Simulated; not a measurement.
# C4AsSiH13, RPBE: a self-consistent calculation at fixed positions

Program: an electronic-structure code (development build), plane waves with its own PAW datasets. The system is an isolated atom, molecule or cluster in a periodic box.

## Input

Lengths are in Å, energies in eV and positions fractional. Keys for the starting density, mixing and convergence are left out.

```yaml
crystal:
  lattice:
    - [14.931444, 0.0, 0.0]
    - [0.0, 14.95977, 0.0]
    - [0.0, 0.0, 14.326171]
  atoms:
    - { symbol: C, position: [0.542502828, 0.499854025, 0.571131441] }
    - { symbol: C, position: [0.517710843, 0.41433945, 0.525718148] }
    - { symbol: As, position: [0.501442812, 0.419863296, 0.391337697] }
    - { symbol: C, position: [0.613377586, 0.540978435, 0.526639217] }
    - { symbol: C, position: [0.379414237, 0.388548256, 0.393025679] }
    - { symbol: Si, position: [0.429547061, 0.571466067, 0.571416075] }
    - { symbol: H, position: [0.553435881, 0.484918839, 0.646776452] }
    - { symbol: H, position: [0.450550626, 0.379380297, 0.563988106] }
    - { symbol: H, position: [0.574311596, 0.363706377, 0.547405167] }
    - { symbol: H, position: [0.489780136, 0.514875973, 0.386052849] }
    - { symbol: H, position: [0.635646271, 0.596963938, 0.574887] }
    - { symbol: H, position: [0.587348543, 0.58020501, 0.469923086] }
    - { symbol: H, position: [0.668666785, 0.498239113, 0.512593939] }
    - { symbol: H, position: [0.363456603, 0.330705849, 0.345331871] }
    - { symbol: H, position: [0.331333215, 0.448807261, 0.346591319] }
    - { symbol: H, position: [0.353070354, 0.370922094, 0.461162328] }
    - { symbol: H, position: [0.458772437, 0.669294151, 0.58134828] }
    - { symbol: H, position: [0.379693163, 0.557849976, 0.489098588] }
    - { symbol: H, position: [0.375563057, 0.543271619, 0.654668129] }
kpoints:
  mp_grid: { grid: [1, 1, 1], shift: [0.0, 0.0, 0.0] }
magnetization:
  spin_polarized: false
scf:
  occupations: { method: fermi_dirac }
  lower_state_search: "off"
hamiltonian:
  pseudopotentials: { kind: paw }
  xc: rpbe
basis:
  ecutwfc: 420
```

## Result

- Free energy: -6717.1259 eV per cell, -353.5329 eV per atom (its zero depends on the PAW datasets)
- Energy extrapolated to zero smearing: -6717.1259 eV per cell
- Valence electrons: 48
- k-points at the start of the run: 1
- Spin: not polarised

Electrons near each atom are the smooth valence density's integral over a sphere (radii in Å: C 1.06, As 1.40, Si 1.40, H 0.66). The spheres may overlap, only waves up to 11 Å⁻¹ are summed, and the values aren't ionic charges.

| Atom | Electrons |
|---|---|
| C 1 | 4.77 |
| C 2 | 4.34 |
| As 3 | 14.77 |
| C 4 | 4.88 |
| C 5 | 4.29 |
| Si 6 | 4.03 |
| H 7 | 0.86 |
| H 8 | 0.72 |
| H 9 | 0.79 |
| H 10 | 0.78 |
| H 11 | 0.84 |
| H 12 | 0.91 |
| H 13 | 0.91 |
| H 14 | 0.84 |
| H 15 | 0.65 |
| H 16 | 0.88 |
| H 17 | 0.71 |
| H 18 | 0.78 |
| H 19 | 0.72 |

Long-wave Fourier components of the smooth valence density, as its integral over the cell times exp(-iG·r), in electrons:

| h k l | d, Å | Re | Im |
|---|---|---|---|
| 0 1 0 | 14.960 | -40.7 | -9.77 |
| 1 0 0 | 14.931 | -41.4 | -1.63 |
| 0 0 1 | 14.326 | -39.5 | -6.60 |
| 1 1 0 | 10.568 | 32.5 | 9.31 |
| 1 -1 0 | 10.568 | 37.8 | -8.58 |
| 0 1 1 | 10.347 | 25.8 | 12.4 |
| 0 1 -1 | 10.347 | 41.4 | 2.21 |
| 1 0 1 | 10.338 | 30.9 | 6.13 |
| 1 0 -1 | 10.338 | 37.2 | -5.77 |
| 1 1 1 | 8.505 | -18.0 | -8.70 |
| 1 1 -1 | 8.505 | -36.0 | -3.55 |
| 1 -1 1 | 8.505 | -35.1 | 0.59 |
| 1 -1 -1 | 8.505 | -26.9 | 14.4 |
| 0 2 0 | 7.480 | 23.3 | 14.8 |

This state isn't known to be the ground state.
